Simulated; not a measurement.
# Sr9Au6, r2SCAN: a self-consistent calculation at fixed positions

Program: an electronic-structure code (development build), plane waves with its own PAW datasets. The cell is a slab in vacuum. It was generated, and needn't be a real material.

## Input

Lengths are in Å, energies in eV and positions fractional. Keys for the starting density, mixing and convergence are left out.

```yaml
crystal:
  lattice:
    - [8.266936, 0.0, 0.0]
    - [2.712788, 7.841275, 0.0]
    - [0.0, 0.0, 15.760198]
  atoms:
    - { symbol: Sr, position: [0.397921, 0.386365, 0.25125] }
    - { symbol: Sr, position: [0.934043, 0.864187, 0.432664] }
    - { symbol: Au, position: [0.224615, 0.811716, 0.329162] }
    - { symbol: Au, position: [0.657459, 0.293666, 0.398102] }
    - { symbol: Au, position: [0.72122, 0.546991, 0.142622] }
    - { symbol: Au, position: [0.093835, 0.565529, 0.373018] }
    - { symbol: Au, position: [0.72048, 0.004844, 0.299152] }
    - { symbol: Au, position: [0.392346, 0.624117, 0.042598] }
    - { symbol: Sr, position: [0.654906, 0.633979, 0.35256] }
    - { symbol: Sr, position: [0.097082, 0.358276, 0.024299] }
    - { symbol: Sr, position: [0.930436, 0.280833, 0.259557] }
    - { symbol: Sr, position: [0.451429, 0.908609, 0.17025] }
    - { symbol: Sr, position: [0.956525, 0.750018, 0.180923] }
    - { symbol: Sr, position: [0.360524, 0.079021, 0.43609] }
    - { symbol: Sr, position: [0.712457, 0.214338, 0.080021] }
kpoints:
  mp_grid: { grid: [3, 3, 1], shift: [0.5, 0.0, 0.0] }
magnetization:
  spin_polarized: false
scf:
  occupations: { method: fermi_dirac }
  lower_state_search: "off"
hamiltonian:
  pseudopotentials: { kind: paw }
  xc: r2scan
basis:
  ecutwfc: 500
```

## Result

- Free energy: -110979.4137 eV per cell, -7398.6276 eV per atom (its zero depends on the PAW datasets)
- Energy extrapolated to zero smearing: -110979.2631 eV per cell
- Valence electrons: 204
- k-points at the start of the run: 5
- Spin: not polarised

Electrons near each atom are the smooth valence density's integral over a sphere (radii in Å: Sr 1.40, Au 1.40). The spheres may overlap, only waves up to 11 Å⁻¹ are summed, and the values aren't ionic charges.

| Atom | Electrons |
|---|---|
| Sr 1 | 8.01 |
| Sr 2 | 8.23 |
| Au 3 | 17.89 |
| Au 4 | 17.89 |
| Au 5 | 17.90 |
| Au 6 | 17.93 |
| Au 7 | 17.93 |
| Au 8 | 17.73 |
| Sr 9 | 8.05 |
| Sr 10 | 7.91 |
| Sr 11 | 8.05 |
| Sr 12 | 7.98 |
| Sr 13 | 8.02 |
| Sr 14 | 7.93 |
| Sr 15 | 8.00 |

Long-wave Fourier components of the smooth valence density, as the integral over the cell of the density times exp(-iG·r), in electrons:

| h k l | d, Å | Re | Im |
|---|---|---|---|
| 0 0 1 | 15.760 | -10.4 | -136 |
| 0 0 2 | 7.880 | -13.6 | 31.9 |
| 0 1 0 | 7.841 | -23.3 | 16.7 |
| 1 0 0 | 7.813 | -9.03 | 17.0 |
| 0 1 1 | 7.020 | -9.30 | 12.3 |
| 0 1 -1 | 7.020 | -38.7 | -5.91 |
| 1 0 1 | 7.000 | 6.32 | 2.14 |
| 1 0 -1 | 7.000 | -32.3 | -4.42 |
| 1 1 0 | 6.746 | 25.4 | 13.6 |
| 1 1 1 | 6.202 | 13.4 | -41.6 |
| 1 1 -1 | 6.202 | -8.62 | -13.6 |
| 0 1 2 | 5.558 | -13.8 | 7.02 |
| 0 1 -2 | 5.558 | -16.7 | -23.1 |
| 1 0 2 | 5.548 | 4.25 | -1.96 |

This state isn't known to be the ground state.
